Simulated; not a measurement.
# N5Nb4, a composed functional: a self-consistent calculation at fixed positions

Program: an electronic-structure code (development build), plane waves with its own PAW datasets. The cell matches entry 1539323 of the Crystallography Open Database, at 0.987 times its volume per atom.

## Input

Lengths are in Å, energies in eV and positions fractional. Keys for the starting density, mixing and convergence are left out.

```yaml
crystal:
  lattice:
    - [0.0, 0.0, 4.279761]
    - [3.421917, -3.421917, 2.139881]
    - [3.421917, 3.421917, -2.139881]
  atoms:
    - { symbol: "N", position: [0.5, 0.0, 0.0] }
    - { symbol: "N", position: [0.3, 0.8, 0.4] }
    - { symbol: "N", position: [0.1, 0.6, 0.8] }
    - { symbol: "N", position: [0.7, 0.2, 0.6] }
    - { symbol: "N", position: [0.9, 0.4, 0.2] }
    - { symbol: Nb, position: [0.2, 0.2, 0.6] }
    - { symbol: Nb, position: [0.4, 0.4, 0.2] }
    - { symbol: Nb, position: [0.8, 0.8, 0.4] }
    - { symbol: Nb, position: [0.6, 0.6, 0.8] }
kpoints:
  mp_grid: { grid: [3, 2, 2], shift: [0, 0, 0] }
magnetization:
  spin_polarized: false
scf:
  occupations: { method: fermi_dirac, width: 0.01 }
hamiltonian:
  pseudopotentials: { kind: paw }
  xc:
    exchange: hjs_pbesol
    correlation: pbesol
    exx: { coeff: 0.29, omega: 0.199 }
basis:
  ecutwfc: 420
```

## Result

The hybrid ran on the mesh above. Its free energy and density were then corrected to a 5×4×4 mesh, by adding the change that a PBEsol run showed between the two meshes.

- Free energy: -19975.6212 eV per cell, -2219.5135 eV per atom (its zero depends on the PAW datasets)
- Valence electrons: 77
- k-points at the start of the run: 8
- Spin: not polarised

Electrons near each atom are the smooth valence density's integral over a sphere (radii in Å: N 1.02, Nb 1.40). The spheres may overlap, only waves up to 11 Å⁻¹ are summed, and the values aren't ionic charges.

| Atom | Electrons |
|---|---|
| N 1 | 4.92 |
| N 2 | 5.09 |
| N 3 | 5.09 |
| N 4 | 5.09 |
| N 5 | 5.09 |
| Nb 6 | 11.75 |
| Nb 7 | 11.75 |
| Nb 8 | 11.75 |
| Nb 9 | 11.75 |

Long-wave Fourier components of the smooth valence density, as its integral over the cell times exp(-iG·r), in electrons:

| h k l | d, Å | Re | Im |
|---|---|---|---|
| 0 0 1 | 4.839 | -9.62 | 0.00 |
| 0 1 0 | 4.839 | -9.61 | 0.00 |
| 1 0 0 | 3.629 | -7.95 | 0.00 |
| 1 0 -1 | 3.629 | -7.96 | 0.00 |
| 1 1 0 | 3.629 | -7.96 | 0.00 |
| 1 1 -1 | 3.629 | -7.96 | 0.00 |
| 0 1 -1 | 3.422 | -7.53 | 0.00 |
| 0 1 1 | 3.422 | -7.52 | 0.00 |
| 1 0 1 | 2.490 | -5.21 | 0.00 |
| 1 0 -2 | 2.490 | 6.94 | 0.00 |
| 1 1 1 | 2.490 | 6.92 | 0.00 |
| 1 1 -2 | 2.490 | -5.21 | 0.00 |
| 1 2 0 | 2.490 | -5.21 | 0.00 |
| 1 2 -1 | 2.490 | 6.93 | 0.00 |

This state isn't known to be the ground state.
